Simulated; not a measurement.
# BSi2Ni6, PBE: a self-consistent calculation at fixed positions

Program: an electronic-structure code (development build), plane waves with its own PAW datasets. The cell matches entry 1511270 of the Crystallography Open Database, at 1.041 times its volume per atom.

## Input

Lengths are in Å, energies in eV and positions fractional. Keys for the starting density, mixing and convergence are left out.

```yaml
crystal:
  lattice:
    - [6.188009, 0.0, 0.0]
    - [-3.094004, 5.358978, 0.0]
    - [0.0, 0.0, 2.934363]
  atoms:
    - { symbol: B, position: [0.0, 0.0, 0.5] }
    - { symbol: Si, position: [0.3333, 0.6667, 0.0] }
    - { symbol: Si, position: [0.6667, 0.3333, 0.0] }
    - { symbol: Ni, position: [0.608, 0.0, 0.5] }
    - { symbol: Ni, position: [0.392, 0.392, 0.5] }
    - { symbol: Ni, position: [0.0, 0.608, 0.5] }
    - { symbol: Ni, position: [0.247, 0.0, 0.0] }
    - { symbol: Ni, position: [0.753, 0.753, 0.0] }
    - { symbol: Ni, position: [0.0, 0.247, 0.0] }
kpoints:
  mp_grid: { grid: [4, 4, 6], shift: [0.0, 0.0, 0.0] }
magnetization:
  spin_polarized: false
scf:
  occupations: { method: fermi_dirac }
  lower_state_search: "off"
hamiltonian:
  pseudopotentials: { kind: paw }
  xc: pbe
basis:
  ecutwfc: 420
```

## Result

- Free energy: -36470.0713 eV per cell, -4052.2301 eV per atom (its zero depends on the PAW datasets)
- Energy extrapolated to zero smearing: -36469.9944 eV per cell
- Valence electrons: 119
- k-points at the start of the run: 28
- Spin: not polarised

Electrons near each atom are the smooth valence density's integral over a sphere (radii in Å: B 1.15, Si 1.40, Ni 1.38). The spheres may overlap, only waves up to 11 Å⁻¹ are summed, and the values aren't ionic charges.

| Atom | Electrons |
|---|---|
| B 1 | 2.87 |
| Si 2 | 3.83 |
| Si 3 | 3.83 |
| Ni 4 | 17.99 |
| Ni 5 | 17.99 |
| Ni 6 | 17.99 |
| Ni 7 | 18.09 |
| Ni 8 | 18.09 |
| Ni 9 | 18.09 |

Long-wave Fourier components of the smooth valence density, as its integral over the cell times exp(-iG·r), in electrons:

| h k l | d, Å | Re | Im |
|---|---|---|---|
| 0 1 0 | 5.359 | 7.51 | 0.00 |
| 1 0 0 | 5.359 | 7.51 | 0.00 |
| 1 -1 0 | 5.359 | 7.50 | 0.00 |
| 1 1 0 | 3.094 | -28.2 | 3.73 |
| 2 -1 0 | 3.094 | -28.2 | -3.73 |
| 1 -2 0 | 3.094 | -28.2 | 3.73 |
| 0 0 1 | 2.934 | 0.68 | 0.00 |
| 0 2 0 | 2.679 | 5.86 | 0.00 |
| 2 0 0 | 2.679 | 5.86 | 0.00 |
| 2 -2 0 | 2.679 | 5.87 | 0.00 |
| 0 1 1 | 2.574 | 18.4 | 0.00 |
| 0 1 -1 | 2.574 | 18.4 | 0.00 |
| 1 0 1 | 2.574 | 18.4 | 0.00 |
| 1 0 -1 | 2.574 | 18.4 | 0.00 |

This state isn't known to be the ground state.
